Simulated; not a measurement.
# N4Be4Ca2, r2SCAN: a self-consistent calculation at fixed positions

Program: an electronic-structure code (development build), plane waves with its own PAW datasets. The cell is strained, with displaced atoms. It was generated, and needn't be a real material.

## Input

Lengths are in Å, energies in eV and positions fractional. Keys for the starting density, mixing and convergence are left out.

```yaml
crystal:
  lattice:
    - [-2.852202, 2.779138, 3.43333]
    - [2.830585, -2.779698, 3.416308]
    - [2.858828, 2.786324, -3.433783]
  atoms:
    - { symbol: "N", position: [0.32336, 0.851486, 0.170474] }
    - { symbol: "N", position: [0.836624, 0.68458, 0.49569] }
    - { symbol: "N", position: [0.624303, 0.130205, 0.798423] }
    - { symbol: "N", position: [0.163443, 0.328053, 0.499281] }
    - { symbol: Be, position: [0.923661, 0.393038, 0.286577] }
    - { symbol: Be, position: [0.387932, 0.152126, 0.512722] }
    - { symbol: Be, position: [0.148191, 0.630366, 0.73912] }
    - { symbol: Be, position: [0.615049, 0.885913, 0.516839] }
    - { symbol: Ca, position: [0.274557, 0.221242, 0.003921] }
    - { symbol: Ca, position: [0.752529, 0.723379, 0.997847] }
kpoints:
  mp_grid: { grid: [4, 4, 5], shift: [0.0, 0.5, 0.5] }
magnetization:
  spin_polarized: false
scf:
  occupations: { method: cold, width: 0.1863 }
  lower_state_search: "off"
hamiltonian:
  pseudopotentials: { kind: paw }
  xc: r2scan
basis:
  ecutwfc: 500
```

## Result

- Free energy: -5566.7274 eV per cell, -556.6727 eV per atom (its zero depends on the PAW datasets)
- Energy extrapolated to zero smearing: -5566.7274 eV per cell
- Valence electrons: 48
- k-points at the start of the run: 40
- Spin: not polarised

Electrons near each atom are the smooth valence density's integral over a sphere (radii in Å: N 1.02, Be 1.31, Ca 1.40). The spheres may overlap, only waves up to 11 Å⁻¹ are summed, and the values aren't ionic charges.

| Atom | Electrons |
|---|---|
| N 1 | 5.04 |
| N 2 | 5.01 |
| N 3 | 5.14 |
| N 4 | 5.22 |
| Be 5 | 3.70 |
| Be 6 | 4.29 |
| Be 7 | 3.60 |
| Be 8 | 4.10 |
| Ca 9 | 8.54 |
| Ca 10 | 8.50 |

Long-wave Fourier components of the smooth valence density, as the integral over the cell of the density times exp(-iG·r), in electrons:

| h k l | d, Å | Re | Im |
|---|---|---|---|
| 1 0 -1 | 4.390 | -0.80 | 0.78 |
| 0 1 0 | 4.363 | 1.82 | 0.45 |
| 0 1 -1 | 4.320 | 0.32 | 0.06 |
| 1 0 0 | 4.319 | -1.57 | -1.11 |
| 0 0 1 | 3.983 | 6.42 | 0.32 |
| 1 -1 0 | 3.974 | 7.53 | -4.00 |
| 1 1 -1 | 3.425 | 6.20 | -1.01 |
| 1 -1 -1 | 2.845 | 4.67 | -2.82 |
| 1 -1 1 | 2.783 | 3.67 | -3.73 |
| 1 1 -2 | 2.603 | -13.7 | -0.51 |
| 2 0 -1 | 2.600 | -13.7 | 0.40 |
| 1 1 0 | 2.591 | -15.4 | -0.12 |
| 0 2 -1 | 2.589 | -12.1 | -3.90 |
| 1 0 -2 | 2.382 | 7.69 | -0.46 |

This state isn't known to be the ground state.
